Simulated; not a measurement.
# OSiFH, r2SCAN: a self-consistent calculation at fixed positions

Program: an electronic-structure code (development build), plane waves with its own PAW datasets. The system is an isolated atom, molecule or cluster in a periodic box.

## Input

Lengths are in Å, energies in eV and positions fractional. Keys for the starting density, mixing and convergence are left out.

```yaml
crystal:
  lattice:
    - [10.260457, 0.0, 0.0]
    - [0.0, 9.523204, 0.0]
    - [0.0, 0.0, 10.491977]
  atoms:
    - { symbol: O, position: [0.579747938, 0.421993713, 0.616970932] }
    - { symbol: Si, position: [0.523350356, 0.520097033, 0.516521672] }
    - { symbol: F, position: [0.608328184, 0.560870879, 0.383029068] }
    - { symbol: H, position: [0.391671816, 0.578006287, 0.529720124] }
kpoints:
  mp_grid: { grid: [1, 1, 1], shift: [0.0, 0.0, 0.0] }
magnetization:
  spin_polarized: false
scf:
  occupations: { method: fermi_dirac, width: 0.0356 }
  lower_state_search: "off"
hamiltonian:
  pseudopotentials: { kind: paw }
  xc: r2scan
basis:
  ecutwfc: 500
```

## Result

- Free energy: -2032.7893 eV per cell, -508.1973 eV per atom (its zero depends on the PAW datasets)
- Energy extrapolated to zero smearing: -2032.7893 eV per cell
- Valence electrons: 18
- k-points at the start of the run: 1
- Spin: not polarised

Electrons near each atom are the smooth valence density's integral over a sphere (radii in Å: O 0.95, Si 1.40, F 0.96, H 0.66). The spheres may overlap, only waves up to 11 Å⁻¹ are summed, and the values aren't ionic charges.

| Atom | Electrons |
|---|---|
| O 1 | 5.73 |
| Si 2 | 5.37 |
| F 3 | 6.74 |
| H 4 | 0.71 |

Long-wave Fourier components of the smooth valence density, as its integral over the cell times exp(-iG·r), in electrons:

| h k l | d, Å | Re | Im |
|---|---|---|---|
| 0 0 1 | 10.492 | -13.8 | 0.01 |
| 1 0 0 | 10.261 | -14.6 | 7.28 |
| 0 1 0 | 9.523 | -15.8 | 0.46 |
| 1 0 1 | 7.336 | 12.3 | -5.63 |
| 1 0 -1 | 7.336 | 10.2 | -4.74 |
| 0 1 1 | 7.052 | 15.6 | -0.30 |
| 0 1 -1 | 7.052 | 8.48 | -0.72 |
| 1 1 0 | 6.980 | 12.8 | -6.57 |
| 1 -1 0 | 6.980 | 12.8 | -6.29 |
| 1 1 1 | 5.811 | -13.8 | 7.03 |
| 1 1 -1 | 5.811 | -6.02 | 2.62 |
| 1 -1 1 | 5.811 | -7.88 | 2.56 |
| 1 -1 -1 | 5.811 | -11.6 | 6.13 |
| 0 0 2 | 5.246 | 4.13 | 0.01 |

This state isn't known to be the ground state.
